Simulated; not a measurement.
# Ho2AlGe2, PBE: a self-consistent calculation at fixed positions

Program: an electronic-structure code (development build), plane waves with its own PAW datasets. The cell is a known structure type with other elements put in, then strained and with its atoms displaced. It was generated, and needn't be a real material.

## Input

Lengths are in Å, energies in eV and positions fractional. Keys for the starting density, mixing and convergence are left out.

```yaml
crystal:
  lattice:
    - [-0.075799, -0.069221, 4.133366]
    - [4.299449, -2.921096, 2.035177]
    - [4.361279, 2.900192, -2.19684]
  atoms:
    - { symbol: Ho, position: [0.495993, 0.698513, 0.707152] }
    - { symbol: Ho, position: [0.509024, 0.291979, 0.294938] }
    - { symbol: Al, position: [0.959097, 0.004808, 0.981008] }
    - { symbol: Ge, position: [0.804577, 0.710136, 0.296156] }
    - { symbol: Ge, position: [0.263276, 0.283537, 0.711565] }
kpoints:
  mp_grid: { grid: [5, 4, 4], shift: [0.5, 0.5, 0.5] }
magnetization:
  spin_polarized: false
scf:
  occupations: { method: fermi_dirac }
  lower_state_search: "off"
hamiltonian:
  pseudopotentials: { kind: paw }
  xc: pbe
basis:
  ecutwfc: 420
```

## Result

- Free energy: -31764.0431 eV per cell, -6352.8086 eV per atom (its zero depends on the PAW datasets)
- Energy extrapolated to zero smearing: -31763.3764 eV per cell
- Valence electrons: 73
- k-points at the start of the run: 40
- Spin: not polarised

Electrons near each atom are the smooth valence density's integral over a sphere (radii in Å: Ho 1.40, Al 1.40, Ge 1.40). The spheres may overlap, only waves up to 11 Å⁻¹ are summed, and the values aren't ionic charges.

| Atom | Electrons |
|---|---|
| Ho 1 | 19.03 |
| Ho 2 | 19.01 |
| Al 3 | 2.15 |
| Ge 4 | 13.18 |
| Ge 5 | 13.29 |

Long-wave Fourier components of the smooth valence density, as its integral over the cell times exp(-iG·r), in electrons:

| h k l | d, Å | Re | Im |
|---|---|---|---|
| 0 1 0 | 4.802 | -13.8 | -0.45 |
| 0 0 1 | 4.777 | -14.0 | 0.42 |
| 0 1 1 | 4.328 | -3.58 | -0.62 |
| 1 0 -1 | 3.782 | -13.0 | 4.19 |
| 1 1 0 | 3.674 | -9.99 | 4.55 |
| 1 1 -1 | 3.409 | -21.2 | -1.78 |
| 1 0 0 | 3.301 | -25.5 | 0.10 |
| 0 1 -1 | 2.875 | 10.0 | 0.14 |
| 1 0 -2 | 2.714 | 29.3 | -1.22 |
| 1 -1 -1 | 2.668 | 23.4 | -1.16 |
| 1 2 0 | 2.643 | 25.9 | -0.08 |
| 0 2 1 | 2.585 | 15.2 | 0.92 |
| 1 1 1 | 2.584 | 22.8 | -0.43 |
| 0 1 2 | 2.573 | 13.0 | 0.52 |

This state isn't known to be the ground state.
